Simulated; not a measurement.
# BiPt, a composed functional: a self-consistent calculation at fixed positions

Program: an electronic-structure code (development build), plane waves with its own PAW datasets. The cell is a known structure type with other elements put in, at an estimated volume. It was generated, and needn't be a real material.

## Input

Lengths are in Å, energies in eV and positions fractional. Keys for the starting density, mixing and convergence are left out.

```yaml
crystal:
  lattice:
    - [3.542102, 0.0, 0.0]
    - [0.0, 3.542102, 0.0]
    - [0.0, 0.0, 3.952611]
  atoms:
    - { symbol: Bi, position: [0.5, 0.5, 0.5] }
    - { symbol: Pt, position: [0.0, 0.0, 0.0] }
kpoints:
  mp_grid: { grid: [5, 5, 5], shift: [0.5, 0.5, 0.5] }
magnetization:
  spin_polarized: false
scf:
  occupations: { method: fermi_dirac }
  lower_state_search: "off"
hamiltonian:
  pseudopotentials: { kind: paw }
  xc: { exchange: b88, correlation: pbe }
basis:
  ecutwfc: 420
```

## Result

- Free energy: -25004.3409 eV per cell, -12502.1704 eV per atom (its zero depends on the PAW datasets)
- Energy extrapolated to zero smearing: -25004.3274 eV per cell
- Valence electrons: 33
- k-points at the start of the run: 18
- Spin: not polarised

Electrons near each atom are the smooth valence density's integral over a sphere (radii in Å: Bi 1.40, Pt 1.40). The spheres may overlap, only waves up to 11 Å⁻¹ are summed, and the values aren't ionic charges.

| Atom | Electrons |
|---|---|
| Bi 1 | 12.66 |
| Pt 2 | 16.71 |

Long-wave Fourier components of the smooth valence density, as its integral over the cell times exp(-iG·r), in electrons:

| h k l | d, Å | Re | Im |
|---|---|---|---|
| 0 0 1 | 3.953 | 3.36 | 0.00 |
| 0 1 0 | 3.542 | 3.27 | 0.00 |
| 1 0 0 | 3.542 | 3.27 | 0.00 |
| 0 1 1 | 2.638 | 16.2 | 0.00 |
| 0 1 -1 | 2.638 | 16.2 | 0.00 |
| 1 0 1 | 2.638 | 16.2 | 0.00 |
| 1 0 -1 | 2.638 | 16.2 | 0.00 |
| 1 1 0 | 2.505 | 15.2 | 0.00 |
| 1 -1 0 | 2.505 | 15.2 | 0.00 |
| 1 1 1 | 2.116 | 2.12 | 0.00 |
| 1 1 -1 | 2.116 | 2.12 | 0.00 |
| 1 -1 1 | 2.116 | 2.12 | 0.00 |
| 1 -1 -1 | 2.116 | 2.12 | 0.00 |
| 0 0 2 | 1.976 | 10.6 | 0.00 |

This state isn't known to be the ground state.
